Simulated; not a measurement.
# Mg2N4Be3, r2SCAN: a self-consistent calculation at fixed positions

Program: an electronic-structure code (development build), plane waves with its own PAW datasets. The cell is a crystal's, with a point defect. It was generated, and needn't be a real material.

## Input

Lengths are in Å, energies in eV and positions fractional. Keys for the starting density, mixing and convergence are left out.

```yaml
crystal:
  lattice:
    - [4.460149, 2.642729, 0.080544]
    - [-1.464575, 2.604379, 0.046951]
    - [0.028918, 0.110034, 4.986373]
  atoms:
    - { symbol: Mg, position: [0.996801, 0.980605, 0.987596] }
    - { symbol: Mg, position: [0.48075, 0.521849, 0.997972] }
    - { symbol: "N", position: [0.16309, 0.508137, 0.278762] }
    - { symbol: "N", position: [0.659435, 0.991131, 0.284902] }
    - { symbol: "N", position: [0.339996, 0.017294, 0.741626] }
    - { symbol: "N", position: [0.836697, 0.483054, 0.728664] }
    - { symbol: Be, position: [0.155462, 0.48399, 0.630657] }
    - { symbol: Be, position: [0.656467, 0.008873, 0.634804] }
    - { symbol: Be, position: [0.843839, 0.476317, 0.379822] }
kpoints:
  mp_grid: { grid: [4, 6, 4], shift: [0.5, 0.5, 0.0] }
magnetization:
  spin_polarized: false
scf:
  occupations: { method: fermi_dirac }
  lower_state_search: "off"
hamiltonian:
  pseudopotentials: { kind: paw }
  xc: r2scan
basis:
  ecutwfc: 500
```

## Result

- Free energy: -5677.8314 eV per cell, -630.8702 eV per atom (its zero depends on the PAW datasets)
- Energy extrapolated to zero smearing: -5677.7654 eV per cell
- Valence electrons: 46
- k-points at the start of the run: 48
- Spin: not polarised

Electrons near each atom are the smooth valence density's integral over a sphere (radii in Å: Mg 1.40, N 1.02, Be 1.31). The spheres may overlap, only waves up to 11 Å⁻¹ are summed, and the values aren't ionic charges.

| Atom | Electrons |
|---|---|
| Mg 1 | 9.68 |
| Mg 2 | 9.65 |
| N 3 | 4.80 |
| N 4 | 4.88 |
| N 5 | 5.02 |
| N 6 | 5.17 |
| Be 7 | 3.35 |
| Be 8 | 3.47 |
| Be 9 | 3.50 |

Long-wave Fourier components of the smooth valence density, as its integral over the cell times exp(-iG·r), in electrons:

| h k l | d, Å | Re | Im |
|---|---|---|---|
| 1 0 0 | 5.181 | 0.57 | 0.19 |
| 0 0 1 | 4.983 | 11.8 | 1.96 |
| 1 0 1 | 3.648 | 0.01 | -1.49 |
| 1 0 -1 | 3.537 | -0.73 | -1.84 |
| 0 1 0 | 2.986 | -0.57 | 1.27 |
| 1 1 0 | 2.612 | 6.19 | 0.98 |
| 0 1 1 | 2.598 | 1.35 | 2.53 |
| 2 0 0 | 2.591 | 7.30 | 1.73 |
| 1 -1 0 | 2.563 | 5.98 | 1.27 |
| 0 1 -1 | 2.527 | -0.53 | 1.08 |
| 0 0 2 | 2.491 | 1.87 | 2.07 |
| 1 1 1 | 2.356 | 22.3 | 0.56 |
| 2 0 1 | 2.328 | 4.28 | 2.77 |
| 1 -1 -1 | 2.290 | 4.93 | -0.04 |

This state isn't known to be the ground state.
